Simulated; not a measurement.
# La2Ni4, PBE: a self-consistent calculation at fixed positions

Program: an electronic-structure code (development build), plane waves with its own PAW datasets. The cell matches entry 4031684 of the Crystallography Open Database, at 0.975 times its volume per atom.

## Input

Lengths are in Å, energies in eV and positions fractional. Keys for the starting density, mixing and convergence are left out.

```yaml
crystal:
  lattice:
    - [0.0, 3.62564498, 3.62564498]
    - [3.62564498, 0.0, 3.62564498]
    - [3.62564498, 3.62564498, 0.0]
  atoms:
    - { symbol: La, position: [0.0, 0.0, 0.0] }
    - { symbol: La, position: [0.25, 0.25, 0.25] }
    - { symbol: Ni, position: [0.625, 0.625, 0.625] }
    - { symbol: Ni, position: [0.125, 0.625, 0.625] }
    - { symbol: Ni, position: [0.625, 0.625, 0.125] }
    - { symbol: Ni, position: [0.625, 0.125, 0.625] }
kpoints:
  mp_grid: { grid: [4, 4, 4], shift: [0.0, 0.0, 0.0] }
magnetization:
  spin_polarized: false
scf:
  occupations: { method: cold, width: 0.0745 }
  lower_state_search: "off"
hamiltonian:
  pseudopotentials: { kind: paw }
  xc: pbe
basis:
  ecutwfc: 420
```

## Result

- Free energy: -35860.8922 eV per cell, -5976.8154 eV per atom (its zero depends on the PAW datasets)
- Energy extrapolated to zero smearing: -35860.8952 eV per cell
- Valence electrons: 94
- k-points at the start of the run: 8
- Spin: not polarised

Electrons near each atom are the smooth valence density's integral over a sphere (radii in Å: La 1.40, Ni 1.38). The spheres may overlap, only waves up to 11 Å⁻¹ are summed, and the values aren't ionic charges.

| Atom | Electrons |
|---|---|
| La 1 | 8.55 |
| La 2 | 8.55 |
| Ni 3 | 17.80 |
| Ni 4 | 17.80 |
| Ni 5 | 17.80 |
| Ni 6 | 17.80 |

Long-wave Fourier components of the smooth valence density, as its integral over the cell times exp(-iG·r), in electrons:

| h k l | d, Å | Re | Im |
|---|---|---|---|
| 1 1 1 | 4.186 | -15.6 | -15.6 |
| 0 0 1 | 4.186 | -15.6 | 15.6 |
| 0 1 0 | 4.186 | -15.6 | 15.6 |
| 1 0 0 | 4.186 | -15.6 | 15.6 |
| 0 1 -1 | 2.564 | 5.80 | 0.00 |
| 1 0 -1 | 2.564 | 5.80 | 0.00 |
| 1 1 2 | 2.564 | 5.80 | 0.00 |
| 1 2 1 | 2.564 | 5.80 | 0.00 |
| 1 -1 0 | 2.564 | 5.80 | 0.00 |
| 2 1 1 | 2.564 | 5.80 | 0.00 |
| 0 2 1 | 2.186 | 17.8 | 17.8 |
| 1 2 2 | 2.186 | 17.8 | -17.8 |
| 2 0 1 | 2.186 | 17.8 | 17.8 |
| 2 1 2 | 2.186 | 17.8 | -17.8 |

This state isn't known to be the ground state.
